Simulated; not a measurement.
# In2O2Br2, a composed functional: a self-consistent calculation at fixed positions

Program: an electronic-structure code (development build), plane waves with its own PAW datasets. The cell is a known structure type with other elements put in, then strained and with its atoms displaced. It was generated, and needn't be a real material.

## Input

Lengths are in Å, energies in eV and positions fractional. Keys for the starting density, mixing and convergence are left out.

```yaml
crystal:
  lattice:
    - [3.997261, -0.035777, -0.036227]
    - [-0.029933, 3.265212, 0.000615]
    - [-0.078399, 0.001592, 9.006316]
  atoms:
    - { symbol: In, position: [0.281929, 0.31345, 0.095398] }
    - { symbol: In, position: [0.738086, 0.800927, 0.880834] }
    - { symbol: O, position: [0.233836, 0.74187, 0.963759] }
    - { symbol: O, position: [0.741828, 0.258095, 0.026103] }
    - { symbol: Br, position: [0.202428, 0.743808, 0.302997] }
    - { symbol: Br, position: [0.765122, 0.245127, 0.669185] }
kpoints:
  mp_grid: { grid: [5, 6, 2], shift: [0.0, 0.5, 0.0] }
magnetization:
  spin_polarized: false
scf:
  occupations: { method: fermi_dirac, width: 0.0972 }
  lower_state_search: "off"
hamiltonian:
  pseudopotentials: { kind: paw }
  xc: { exchange: r2scan, correlation: pbesol }
basis:
  ecutwfc: 500
```

## Result

- Free energy: -17981.5016 eV per cell, -2996.9169 eV per atom (its zero depends on the PAW datasets)
- Energy extrapolated to zero smearing: -17981.5016 eV per cell
- Valence electrons: 52
- k-points at the start of the run: 30
- Spin: not polarised

Electrons near each atom are the smooth valence density's integral over a sphere (radii in Å: In 1.40, O 0.95, Br 1.40). The spheres may overlap, only waves up to 11 Å⁻¹ are summed, and the values aren't ionic charges.

| Atom | Electrons |
|---|---|
| In 1 | 12.25 |
| In 2 | 11.87 |
| O 3 | 5.94 |
| O 4 | 5.90 |
| Br 5 | 6.30 |
| Br 6 | 6.27 |

Long-wave Fourier components of the smooth valence density, as the integral over the cell of the density times exp(-iG·r), in electrons:

| h k l | d, Å | Re | Im |
|---|---|---|---|
| 0 0 1 | 9.005 | 24.9 | 1.27 |
| 0 0 2 | 4.503 | 7.88 | 0.17 |
| 1 0 0 | 3.996 | -0.59 | 0.32 |
| 1 0 -1 | 3.677 | 13.5 | -1.18 |
| 1 0 1 | 3.629 | -17.7 | -1.31 |
| 0 1 0 | 3.265 | -1.11 | 0.23 |
| 0 1 1 | 3.069 | -6.37 | 3.42 |
| 0 1 -1 | 3.069 | 4.04 | -3.60 |
| 1 0 -2 | 3.016 | 5.62 | -2.65 |
| 0 0 3 | 3.002 | 6.49 | 0.68 |
| 1 0 2 | 2.963 | -8.08 | 0.08 |
| 0 1 2 | 2.643 | -19.7 | 1.83 |
| 0 1 -2 | 2.643 | 17.4 | -6.94 |
| 1 -1 0 | 2.551 | 0.31 | 2.93 |

This state isn't known to be the ground state.
